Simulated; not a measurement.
# Rb4As4Te4, PBE: a self-consistent calculation at fixed positions

Program: an electronic-structure code (development build), plane waves with its own PAW datasets. The cell is a known structure type with other elements put in, then strained and with its atoms displaced. It was generated, and needn't be a real material.

## Input

Lengths are in Å, energies in eV and positions fractional. Keys for the starting density, mixing and convergence are left out.

```yaml
crystal:
  lattice:
    - [8.268032, -0.008746, -0.001103]
    - [-0.004657, 4.399073, 0.008413]
    - [-0.00145, 0.020766, 10.873679]
  atoms:
    - { symbol: Rb, position: [0.230329, 0.245807, 0.333666] }
    - { symbol: Rb, position: [0.263714, 0.803245, 0.846056] }
    - { symbol: Rb, position: [0.7106, 0.180422, 0.166161] }
    - { symbol: Rb, position: [0.753886, 0.781262, 0.660997] }
    - { symbol: As, position: [0.116565, 0.216094, 0.029928] }
    - { symbol: As, position: [0.406613, 0.768511, 0.508144] }
    - { symbol: As, position: [0.594718, 0.23278, 0.457587] }
    - { symbol: As, position: [0.928489, 0.73662, 0.96844] }
    - { symbol: Te, position: [0.090167, 0.286923, 0.647778] }
    - { symbol: Te, position: [0.39206, 0.734708, 0.143815] }
    - { symbol: Te, position: [0.573688, 0.213869, 0.849796] }
    - { symbol: Te, position: [0.942697, 0.729142, 0.347562] }
kpoints:
  mp_grid: { grid: [2, 4, 2], shift: [0.0, 0.0, 0.0] }
magnetization:
  spin_polarized: false
scf:
  occupations: { method: fermi_dirac }
  lower_state_search: "off"
hamiltonian:
  pseudopotentials: { kind: paw }
  xc: pbe
basis:
  ecutwfc: 420
```

## Result

- Free energy: -60411.6899 eV per cell, -5034.3075 eV per atom (its zero depends on the PAW datasets)
- Energy extrapolated to zero smearing: -60411.4319 eV per cell
- Valence electrons: 160
- k-points at the start of the run: 12
- Spin: not polarised

Electrons near each atom are the smooth valence density's integral over a sphere (radii in Å: Rb 1.40, As 1.40, Te 1.40). The spheres may overlap, only waves up to 11 Å⁻¹ are summed, and the values aren't ionic charges.

| Atom | Electrons |
|---|---|
| Rb 1 | 7.57 |
| Rb 2 | 7.58 |
| Rb 3 | 7.51 |
| Rb 4 | 7.53 |
| As 5 | 13.68 |
| As 6 | 13.68 |
| As 7 | 13.72 |
| As 8 | 13.67 |
| Te 9 | 13.97 |
| Te 10 | 14.03 |
| Te 11 | 14.01 |
| Te 12 | 13.99 |

Long-wave Fourier components of the smooth valence density, as its integral over the cell times exp(-iG·r), in electrons:

| h k l | d, Å | Re | Im |
|---|---|---|---|
| 0 0 1 | 10.874 | 0.78 | -3.29 |
| 1 0 0 | 8.268 | -0.11 | -8.77 |
| 1 0 -1 | 6.582 | 16.0 | -4.32 |
| 1 0 1 | 6.581 | 10.5 | -3.46 |
| 0 0 2 | 5.437 | 20.5 | 5.31 |
| 1 0 -2 | 4.543 | 9.96 | -1.29 |
| 1 0 2 | 4.542 | -11.8 | -5.59 |
| 0 1 0 | 4.399 | 7.31 | 0.77 |
| 2 0 0 | 4.134 | 19.1 | -6.26 |
| 0 1 1 | 4.083 | 14.2 | 2.32 |
| 0 1 -1 | 4.073 | -6.59 | -0.58 |
| 1 -1 0 | 3.887 | -8.53 | -2.49 |
| 1 1 0 | 3.880 | -5.35 | 6.48 |
| 2 0 -1 | 3.865 | -21.3 | 0.00 |

This state isn't known to be the ground state.
